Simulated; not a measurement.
# Ir4Er4Ge4, a composed functional: a self-consistent calculation at fixed positions

Program: an electronic-structure code (development build), plane waves with its own PAW datasets. The cell is disordered. It was generated, and needn't be a real material.

## Input

Lengths are in Å, energies in eV and positions fractional. Keys for the starting density, mixing and convergence are left out.

```yaml
crystal:
  lattice:
    - [6.882097, 0.082471, 0.19608]
    - [0.806778, 7.1184, -0.382939]
    - [0.024696, -1.125527, 4.672122]
  atoms:
    - { symbol: Ir, position: [0.688495, 0.96588, 0.968768] }
    - { symbol: Ir, position: [0.145071, 0.300821, 0.700968] }
    - { symbol: Ir, position: [0.621023, 0.46237, 0.419404] }
    - { symbol: Ir, position: [0.908291, 0.632976, 0.764033] }
    - { symbol: Er, position: [0.309695, 0.649376, 0.809166] }
    - { symbol: Er, position: [0.027904, 0.804619, 0.34622] }
    - { symbol: Er, position: [0.425951, 0.951319, 0.524641] }
    - { symbol: Er, position: [0.960343, 0.228604, 0.17161] }
    - { symbol: Ge, position: [0.750234, 0.114553, 0.550523] }
    - { symbol: Ge, position: [0.636312, 0.661964, 0.098024] }
    - { symbol: Ge, position: [0.315055, 0.036955, 0.068488] }
    - { symbol: Ge, position: [0.304671, 0.367378, 0.293521] }
kpoints:
  mp_grid: { grid: [3, 3, 4], shift: [0.5, 0.0, 0.5] }
magnetization:
  spin_polarized: false
scf:
  occupations: { method: fermi_dirac }
  lower_state_search: "off"
hamiltonian:
  pseudopotentials: { kind: paw }
  xc: { exchange: pbe, correlation: lda }
basis:
  ecutwfc: 420
```

## Result

- Free energy: -114082.3401 eV per cell, -9506.8617 eV per atom (its zero depends on the PAW datasets)
- Energy extrapolated to zero smearing: -114081.3620 eV per cell
- Valence electrons: 212
- k-points at the start of the run: 18
- Spin: not polarised

Electrons near each atom are the smooth valence density's integral over a sphere (radii in Å: Ir 1.40, Er 1.40, Ge 1.40). The spheres may overlap, only waves up to 11 Å⁻¹ are summed, and the values aren't ionic charges.

| Atom | Electrons |
|---|---|
| Ir 1 | 16.16 |
| Ir 2 | 16.14 |
| Ir 3 | 16.11 |
| Ir 4 | 16.16 |
| Er 5 | 20.46 |
| Er 6 | 20.24 |
| Er 7 | 20.52 |
| Er 8 | 20.44 |
| Ge 9 | 13.18 |
| Ge 10 | 13.45 |
| Ge 11 | 13.56 |
| Ge 12 | 13.45 |

Long-wave Fourier components of the smooth valence density, as its integral over the cell times exp(-iG·r), in electrons:

| h k l | d, Å | Re | Im |
|---|---|---|---|
| 1 0 0 | 6.817 | 1.34 | -6.53 |
| 0 1 0 | 6.815 | 8.50 | 7.55 |
| 1 1 0 | 5.188 | -10.4 | -7.41 |
| 0 0 1 | 4.598 | -8.49 | -8.00 |
| 1 -1 0 | 4.520 | -3.42 | 15.9 |
| 0 1 -1 | 4.457 | 17.9 | 16.7 |
| 1 0 1 | 3.938 | 12.7 | -2.99 |
| 1 1 -1 | 3.771 | -0.48 | 3.49 |
| 1 0 -1 | 3.697 | -4.66 | 7.99 |
| 1 -1 1 | 3.691 | -6.78 | -4.02 |
| 2 0 0 | 3.409 | -6.04 | 9.75 |
| 0 2 0 | 3.407 | -4.09 | -8.71 |
| 0 1 1 | 3.384 | -15.5 | -1.50 |
| 2 1 0 | 3.231 | 0.38 | 23.7 |

This state isn't known to be the ground state.
